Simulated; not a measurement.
# CuB8N9, PBE: a self-consistent calculation at fixed positions

Program: an electronic-structure code (development build), plane waves with its own PAW datasets. The cell is a slab in vacuum. It was generated, and needn't be a real material.

## Input

Lengths are in Å, energies in eV and positions fractional. Keys for the starting density, mixing and convergence are left out.

```yaml
crystal:
  lattice:
    - [7.56033464, 0.0, 0.0]
    - [-3.78016732, 6.54744186, 0.0]
    - [0.0, 0.0, 12.0]
  atoms:
    - { symbol: Cu, position: [0.0, 0.0, 0.5], spin: 2.0 }
    - { symbol: B, position: [0.0, 0.333333333, 0.5] }
    - { symbol: B, position: [0.0, 0.666666667, 0.5] }
    - { symbol: B, position: [0.333333333, 0.0, 0.5] }
    - { symbol: B, position: [0.333333333, 0.333333333, 0.5] }
    - { symbol: B, position: [0.333333333, 0.666666667, 0.5] }
    - { symbol: B, position: [0.666666667, 0.0, 0.5] }
    - { symbol: B, position: [0.666666667, 0.333333333, 0.5] }
    - { symbol: B, position: [0.666666667, 0.666666667, 0.5] }
    - { symbol: "N", position: [0.118845106, 0.237690213, 0.5] }
    - { symbol: "N", position: [0.111111111, 0.555555556, 0.5] }
    - { symbol: "N", position: [0.118845106, 0.881154894, 0.5] }
    - { symbol: "N", position: [0.444444444, 0.222222222, 0.5] }
    - { symbol: "N", position: [0.444444444, 0.555555556, 0.5] }
    - { symbol: "N", position: [0.444444444, 0.888888889, 0.5] }
    - { symbol: "N", position: [0.777777778, 0.222222222, 0.5] }
    - { symbol: "N", position: [0.777777778, 0.555555556, 0.5] }
    - { symbol: "N", position: [0.762309787, 0.881154894, 0.5] }
kpoints:
  mp_grid: { grid: [3, 3, 1], shift: [0.0, 0.0, 0.0] }
magnetization:
  spin_polarized: true
scf:
  occupations: { method: fermi_dirac }
hamiltonian:
  pseudopotentials: { kind: paw }
  xc: pbe
basis:
  ecutwfc: 420
```

## Result

- Free energy: -11339.9565 eV per cell, -629.9976 eV per atom (its zero depends on the PAW datasets)
- Energy extrapolated to zero smearing: -11339.8879 eV per cell
- Valence electrons: 88
- k-points at the start of the run: 3
- Spin: collinear, with every site's spin moment under 0.01 μB

Electrons near each atom are the smooth valence density's integral over a sphere (radii in Å: Cu 1.40, B 1.15, N 1.02). The spheres may overlap, only waves up to 11 Å⁻¹ are summed, and the values aren't ionic charges.

| Atom | Electrons |
|---|---|
| Cu 1 | 21.85 |
| B 2 | 4.56 |
| B 3 | 4.56 |
| B 4 | 4.56 |
| B 5 | 4.56 |
| B 6 | 4.41 |
| B 7 | 4.56 |
| B 8 | 4.40 |
| B 9 | 4.56 |
| N 10 | 5.77 |
| N 11 | 5.48 |
| N 12 | 5.77 |
| N 13 | 5.50 |
| N 14 | 5.48 |
| N 15 | 5.48 |
| N 16 | 5.50 |
| N 17 | 5.50 |
| N 18 | 5.77 |

Long-wave Fourier components of the smooth valence density, as its integral over the cell times exp(-iG·r), in electrons:

| h k l | d, Å | Re | Im |
|---|---|---|---|
| 0 0 1 | 12.000 | -85.2 | 0.00 |
| 0 1 0 | 6.547 | 14.5 | 0.31 |
| 1 0 0 | 6.547 | 14.5 | -0.31 |
| 1 -1 0 | 6.547 | 14.5 | 0.31 |
| 0 0 2 | 6.000 | 77.6 | 0.00 |
| 0 1 1 | 5.748 | -14.3 | -0.30 |
| 0 1 -1 | 5.748 | -14.3 | -0.30 |
| 1 0 1 | 5.748 | -14.3 | 0.30 |
| 1 0 -1 | 5.748 | -14.3 | 0.30 |
| 1 -1 1 | 5.748 | -14.3 | -0.30 |
| 1 -1 -1 | 5.748 | -14.3 | -0.30 |
| 0 1 2 | 4.423 | 13.8 | 0.27 |
| 0 1 -2 | 4.423 | 13.8 | 0.27 |
| 1 0 2 | 4.423 | 13.8 | -0.27 |

This state isn't known to be the ground state.
